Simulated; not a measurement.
# CaTiO3, a composed functional: a self-consistent calculation at fixed positions

Program: an electronic-structure code (development build), plane waves with its own PAW datasets. The cell matches entry 1567490 of the Crystallography Open Database, at 1.023 times its volume per atom.

## Input

Lengths are in Å, energies in eV and positions fractional. Keys for the starting density, mixing and convergence are left out.

```yaml
crystal:
  lattice:
    - [3.92638798, 0.0, 0.0]
    - [0.0, 3.92638798, 0.0]
    - [0.0, 0.0, 3.92638798]
  atoms:
    - { symbol: Ca, position: [0.0, 0.0, 0.0] }
    - { symbol: Ti, position: [0.5, 0.5, 0.5], spin: 1.0 }
    - { symbol: O, position: [0.0, 0.5, 0.5] }
    - { symbol: O, position: [0.5, 0.0, 0.5] }
    - { symbol: O, position: [0.5, 0.5, 0.0] }
kpoints:
  mp_grid: { grid: [3, 3, 3], shift: [0, 0, 0] }
magnetization:
  spin_polarized: true
scf:
  occupations: { method: fermi_dirac }
hamiltonian:
  pseudopotentials: { kind: paw }
  xc: { exchange: pbe, correlation: pbe, exx: { coeff: 0.212 } }
basis:
  ecutwfc: 420
```

## Result

The hybrid ran on the mesh above. Its free energy and density were then corrected to a 5×5×5 mesh, by adding the change that a PBE run showed between the two meshes.

- Free energy: -6027.2665 eV per cell, -1205.4533 eV per atom (its zero depends on the PAW datasets)
- Valence electrons: 40
- k-points at the start of the run: 4
- Spin: collinear, with every site's spin moment under 0.01 μB

Electrons near each atom are the smooth valence density's integral over a sphere (radii in Å: Ca 1.40, Ti 1.40, O 0.95). The spheres may overlap, only waves up to 11 Å⁻¹ are summed, and the values aren't ionic charges.

| Atom | Electrons |
|---|---|
| Ca 1 | 8.27 |
| Ti 2 | 11.88 |
| O 3 | 5.75 |
| O 4 | 5.75 |
| O 5 | 5.75 |

Long-wave Fourier components of the smooth valence density, as its integral over the cell times exp(-iG·r), in electrons:

| h k l | d, Å | Re | Im |
|---|---|---|---|
| 0 0 1 | 3.926 | -6.93 | 0.00 |
| 0 1 0 | 3.926 | -6.93 | 0.00 |
| 1 0 0 | 3.926 | -6.93 | 0.00 |
| 0 1 1 | 2.776 | 7.53 | 0.00 |
| 0 1 -1 | 2.776 | 7.53 | 0.00 |
| 1 0 1 | 2.776 | 7.53 | 0.00 |
| 1 0 -1 | 2.776 | 7.53 | 0.00 |
| 1 1 0 | 2.776 | 7.53 | 0.00 |
| 1 -1 0 | 2.776 | 7.53 | 0.00 |
| 1 1 1 | 2.267 | 9.46 | 0.00 |
| 1 1 -1 | 2.267 | 9.46 | 0.00 |
| 1 -1 1 | 2.267 | 9.46 | 0.00 |
| 1 -1 -1 | 2.267 | 9.46 | 0.00 |
| 0 0 2 | 1.963 | 17.0 | 0.00 |

This state isn't known to be the ground state.
